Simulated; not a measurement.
# Cu6N2, r2SCAN: a self-consistent calculation at fixed positions

Program: an electronic-structure code (development build), plane waves with its own PAW datasets. The cell is strained, with displaced atoms. It was generated, and needn't be a real material.

## Input

Lengths are in Å, energies in eV and positions fractional. Keys for the starting density, mixing and convergence are left out.

```yaml
crystal:
  lattice:
    - [7.305431, -0.099161, 0.035234]
    - [-0.04958, 3.682046, -0.042988]
    - [0.017617, -0.042988, 3.68052]
  atoms:
    - { symbol: Cu, position: [0.255134, 6.7e-05, 7.2e-05] }
    - { symbol: Cu, position: [0.747834, 0.001138, 0.9983] }
    - { symbol: Cu, position: [0.999804, 0.505691, 0.995952] }
    - { symbol: Cu, position: [0.504006, 0.499897, 0.998124] }
    - { symbol: Cu, position: [0.999997, 0.006839, 0.503228] }
    - { symbol: Cu, position: [0.499038, 0.994623, 0.499923] }
    - { symbol: "N", position: [0.001631, 0.005394, 0.002895] }
    - { symbol: "N", position: [0.500742, 0.993589, 0.998387] }
kpoints:
  mp_grid: { grid: [3, 5, 5], shift: [0.0, 0.5, 0.5] }
magnetization:
  spin_polarized: false
scf:
  occupations: { method: fermi_dirac }
  lower_state_search: "off"
hamiltonian:
  pseudopotentials: { kind: paw }
  xc: r2scan
basis:
  ecutwfc: 500
```

## Result

- Free energy: -40554.6641 eV per cell, -5069.3330 eV per atom (its zero depends on the PAW datasets)
- Energy extrapolated to zero smearing: -40554.6457 eV per cell
- Valence electrons: 124
- k-points at the start of the run: 38
- Spin: not polarised

Electrons near each atom are the smooth valence density's integral over a sphere (radii in Å: Cu 1.40, N 1.02). The spheres may overlap, only waves up to 11 Å⁻¹ are summed, and the values aren't ionic charges.

| Atom | Electrons |
|---|---|
| Cu 1 | 19.46 |
| Cu 2 | 19.45 |
| Cu 3 | 19.38 |
| Cu 4 | 19.41 |
| Cu 5 | 19.39 |
| Cu 6 | 19.42 |
| N 7 | 5.35 |
| N 8 | 5.43 |

Long-wave Fourier components of the smooth valence density, as the integral over the cell of the density times exp(-iG·r), in electrons:

| h k l | d, Å | Re | Im |
|---|---|---|---|
| 1 0 0 | 7.303 | -0.82 | 0.35 |
| 0 1 0 | 3.680 | 39.1 | 0.32 |
| 0 0 1 | 3.680 | 39.1 | 1.03 |
| 2 0 0 | 3.652 | 39.0 | -0.09 |
| 1 -1 0 | 3.323 | -0.80 | 0.37 |
| 1 0 1 | 3.298 | -0.87 | 0.90 |
| 1 0 -1 | 3.274 | -0.52 | 0.06 |
| 1 1 0 | 3.252 | -0.59 | -1.38 |
| 0 1 -1 | 2.633 | -21.3 | 0.65 |
| 2 -1 0 | 2.628 | -21.2 | 0.76 |
| 2 0 1 | 2.604 | -21.2 | 0.21 |
| 2 0 -1 | 2.580 | -21.1 | -1.01 |
| 0 1 1 | 2.572 | -21.1 | 0.40 |
| 2 1 0 | 2.558 | -21.0 | 1.69 |

This state isn't known to be the ground state.
